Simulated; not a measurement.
# Sn3Lu3Pd6, a composed functional: a self-consistent calculation at fixed positions

Program: an electronic-structure code (development build), plane waves with its own PAW datasets. The cell is a slab in vacuum. It was generated, and needn't be a real material.

## Input

Lengths are in Å, energies in eV and positions fractional. Keys for the starting density, mixing and convergence are left out.

```yaml
crystal:
  lattice:
    - [4.702653, 0.0, 0.0]
    - [2.272179, 4.042424, 0.0]
    - [0.0, 0.0, 18.680919]
  atoms:
    - { symbol: Sn, position: [0.532513, 0.525942, 0.020838] }
    - { symbol: Sn, position: [0.880767, 0.872547, 0.23029] }
    - { symbol: Sn, position: [0.207318, 0.198285, 0.431477] }
    - { symbol: Lu, position: [0.190807, 0.22815, 0.133081] }
    - { symbol: Lu, position: [0.538491, 0.544262, 0.327703] }
    - { symbol: Lu, position: [0.882815, 0.851352, 0.534544] }
    - { symbol: Pd, position: [0.551778, 0.52602, 0.18228] }
    - { symbol: Pd, position: [0.891625, 0.865744, 0.381271] }
    - { symbol: Pd, position: [0.248597, 0.21328, 0.589379] }
    - { symbol: Pd, position: [0.891709, 0.874191, 0.074098] }
    - { symbol: Pd, position: [0.216121, 0.194357, 0.281555] }
    - { symbol: Pd, position: [0.571921, 0.537283, 0.482191] }
kpoints:
  mp_grid: { grid: [5, 5, 1], shift: [0.5, 0.5, 0.0] }
magnetization:
  spin_polarized: false
scf:
  occupations: { method: fermi_dirac }
  lower_state_search: "off"
hamiltonian:
  pseudopotentials: { kind: paw }
  xc:
    exchange: { pbe: { weight: 1.0, kappa: 1.01, mu: 0.2186 } }
    correlation: lda
basis:
  ecutwfc: 420
```

## Result

- Free energy: -104876.8741 eV per cell, -8739.7395 eV per atom (its zero depends on the PAW datasets)
- Energy extrapolated to zero smearing: -104876.7616 eV per cell
- Valence electrons: 225
- k-points at the start of the run: 13
- Spin: not polarised

Electrons near each atom are the smooth valence density's integral over a sphere (radii in Å: Sn 1.40, Lu 1.40, Pd 1.40). The spheres may overlap, only waves up to 11 Å⁻¹ are summed, and the values aren't ionic charges.

| Atom | Electrons |
|---|---|
| Sn 1 | 12.16 |
| Sn 2 | 12.44 |
| Sn 3 | 12.39 |
| Lu 4 | 22.98 |
| Lu 5 | 23.07 |
| Lu 6 | 22.91 |
| Pd 7 | 17.49 |
| Pd 8 | 17.47 |
| Pd 9 | 17.21 |
| Pd 10 | 17.33 |
| Pd 11 | 17.51 |
| Pd 12 | 17.41 |

Long-wave Fourier components of the smooth valence density, as its integral over the cell times exp(-iG·r), in electrons:

| h k l | d, Å | Re | Im |
|---|---|---|---|
| 0 0 1 | 18.681 | -42.3 | -102 |
| 0 0 2 | 9.341 | 22.9 | -25.2 |
| 0 0 3 | 6.227 | -17.3 | -2.08 |
| 0 0 4 | 4.670 | -3.70 | -33.5 |
| 1 0 0 | 4.099 | 1.77 | -0.70 |
| 0 1 0 | 4.042 | -4.64 | 0.20 |
| 1 1 0 | 4.030 | -0.98 | 2.67 |
| 1 0 1 | 4.004 | -4.04 | 1.92 |
| 1 0 -1 | 4.004 | -2.91 | -10.0 |
| 0 1 1 | 3.951 | -7.64 | 3.73 |
| 0 1 -1 | 3.951 | -4.94 | -17.5 |
| 1 1 1 | 3.940 | -1.57 | -15.4 |
| 1 1 -1 | 3.940 | 17.6 | 4.26 |
| 1 0 2 | 3.754 | -4.36 | -0.26 |

This state isn't known to be the ground state.
